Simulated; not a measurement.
# Ba2FeMoN6, PBE: a self-consistent calculation at fixed positions

Program: an electronic-structure code (development build), plane waves with its own PAW datasets. The cell is a known structure type with other elements put in, at an estimated volume. It was generated, and needn't be a real material.

## Input

Lengths are in Å, energies in eV and positions fractional. Keys for the starting density, mixing and convergence are left out.

```yaml
crystal:
  lattice:
    - [0.0, 4.032387, 4.032387]
    - [4.032387, 0.0, 4.032387]
    - [4.032387, 4.032387, 0.0]
  atoms:
    - { symbol: Ba, position: [0.25, 0.25, 0.25] }
    - { symbol: Ba, position: [0.75, 0.75, 0.75] }
    - { symbol: Fe, position: [0.5, 0.5, 0.5] }
    - { symbol: Mo, position: [0.0, 0.0, 0.0] }
    - { symbol: "N", position: [0.7568, 0.2432, 0.2432] }
    - { symbol: "N", position: [0.2432, 0.7568, 0.2432] }
    - { symbol: "N", position: [0.2432, 0.7568, 0.7568] }
    - { symbol: "N", position: [0.7568, 0.2432, 0.7568] }
    - { symbol: "N", position: [0.2432, 0.2432, 0.7568] }
    - { symbol: "N", position: [0.7568, 0.7568, 0.2432] }
kpoints:
  mp_grid: { grid: [4, 4, 4], shift: [0.0, 0.0, 0.0] }
magnetization:
  spin_polarized: false
scf:
  occupations: { method: gaussian, width: 0.0575 }
  lower_state_search: "off"
hamiltonian:
  pseudopotentials: { kind: paw }
  xc: pbe
basis:
  ecutwfc: 420
```

## Result

- Free energy: -23638.1057 eV per cell, -2363.8106 eV per atom (its zero depends on the PAW datasets)
- Energy extrapolated to zero smearing: -23638.0967 eV per cell
- Valence electrons: 80
- k-points at the start of the run: 8
- Spin: not polarised

Electrons near each atom are the smooth valence density's integral over a sphere (radii in Å: Ba 1.40, Fe 1.40, Mo 1.40, N 1.02). The spheres may overlap, only waves up to 11 Å⁻¹ are summed, and the values aren't ionic charges.

| Atom | Electrons |
|---|---|
| Ba 1 | 7.47 |
| Ba 2 | 7.47 |
| Fe 3 | 16.01 |
| Mo 4 | 13.75 |
| N 5 | 4.74 |
| N 6 | 4.74 |
| N 7 | 4.74 |
| N 8 | 4.74 |
| N 9 | 4.74 |
| N 10 | 4.74 |

Long-wave Fourier components of the smooth valence density, as its integral over the cell times exp(-iG·r), in electrons:

| h k l | d, Å | Re | Im |
|---|---|---|---|
| 0 0 1 | 4.656 | -1.95 | 0.00 |
| 0 1 0 | 4.656 | -1.95 | 0.00 |
| 1 0 0 | 4.656 | -1.95 | 0.00 |
| 1 1 1 | 4.656 | -1.95 | 0.00 |
| 0 1 1 | 4.032 | 20.1 | 0.00 |
| 1 0 1 | 4.032 | 20.1 | 0.00 |
| 1 1 0 | 4.032 | 20.1 | 0.00 |
| 0 1 -1 | 2.851 | 17.9 | 0.00 |
| 1 0 -1 | 2.851 | 17.9 | 0.00 |
| 1 1 2 | 2.851 | 17.9 | 0.00 |
| 1 2 1 | 2.851 | 17.9 | 0.00 |
| 1 -1 0 | 2.851 | 17.9 | 0.00 |
| 2 1 1 | 2.851 | 17.9 | 0.00 |
| 0 1 2 | 2.432 | -4.22 | 0.00 |

This state isn't known to be the ground state.
